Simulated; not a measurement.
# Br8Pa2, a composed functional: a self-consistent calculation at fixed positions

Program: an electronic-structure code (development build), plane waves with its own PAW datasets. The cell is disordered. It was generated, and needn't be a real material.

## Input

Lengths are in Å, energies in eV and positions fractional. Keys for the starting density, mixing and convergence are left out.

```yaml
crystal:
  lattice:
    - [7.397634, -0.57889, -0.995842]
    - [-1.644117, 6.300026, -0.396131]
    - [-0.543477, 2.958675, 7.348025]
  atoms:
    - { symbol: Br, position: [0.161223, 0.726493, 0.390775] }
    - { symbol: Br, position: [0.679329, 0.032371, 0.363163] }
    - { symbol: Br, position: [0.876003, 0.356192, 0.755629] }
    - { symbol: Br, position: [0.710179, 0.499026, 0.369992] }
    - { symbol: Br, position: [0.357599, 0.254726, 0.168135] }
    - { symbol: Br, position: [0.951408, 0.990451, 0.080136] }
    - { symbol: Br, position: [0.951602, 0.437461, 0.12074] }
    - { symbol: Br, position: [0.515369, 0.501715, 0.795747] }
    - { symbol: Pa, position: [0.396151, 0.82661, 0.012957] }
    - { symbol: Pa, position: [0.151195, 0.162768, 0.554399] }
kpoints:
  mp_grid: { grid: [3, 3, 3], shift: [0.0, 0.5, 0.0] }
magnetization:
  spin_polarized: false
scf:
  occupations: { method: fermi_dirac }
  lower_state_search: "off"
hamiltonian:
  pseudopotentials: { kind: paw }
  xc: { exchange: r2scan, correlation: pbe }
basis:
  ecutwfc: 500
```

## Result

- Free energy: -49649.4355 eV per cell, -4964.9436 eV per atom (its zero depends on the PAW datasets)
- Energy extrapolated to zero smearing: -49649.1126 eV per cell
- Valence electrons: 82
- k-points at the start of the run: 14
- Spin: not polarised

Electrons near each atom are the smooth valence density's integral over a sphere (radii in Å: Br 1.40, Pa 1.40). The spheres may overlap, only waves up to 11 Å⁻¹ are summed, and the values aren't ionic charges.

| Atom | Electrons |
|---|---|
| Br 1 | 6.05 |
| Br 2 | 6.04 |
| Br 3 | 5.95 |
| Br 4 | 5.96 |
| Br 5 | 6.07 |
| Br 6 | 5.99 |
| Br 7 | 6.02 |
| Br 8 | 6.02 |
| Pa 9 | 9.39 |
| Pa 10 | 9.39 |

Long-wave Fourier components of the smooth valence density, as its integral over the cell times exp(-iG·r), in electrons:

| h k l | d, Å | Re | Im |
|---|---|---|---|
| 0 0 1 | 7.455 | 2.38 | -10.8 |
| 1 0 0 | 7.042 | 2.93 | -4.50 |
| 0 1 0 | 5.957 | -0.77 | -7.04 |
| 1 0 -1 | 5.493 | -6.92 | 0.17 |
| 0 1 1 | 5.428 | 3.84 | 1.41 |
| 1 -1 0 | 5.293 | -1.82 | 0.03 |
| 1 -1 -1 | 5.239 | -2.90 | -0.29 |
| 1 0 1 | 4.813 | -4.93 | -2.26 |
| 0 1 -1 | 4.137 | -3.21 | 10.6 |
| 1 1 0 | 4.049 | 4.01 | -13.6 |
| 1 -1 1 | 3.754 | -7.50 | 7.69 |
| 1 1 1 | 3.733 | 10.6 | 2.34 |
| 0 0 2 | 3.727 | 3.96 | -1.47 |
| 1 -1 -2 | 3.697 | -2.73 | 12.0 |

This state isn't known to be the ground state.
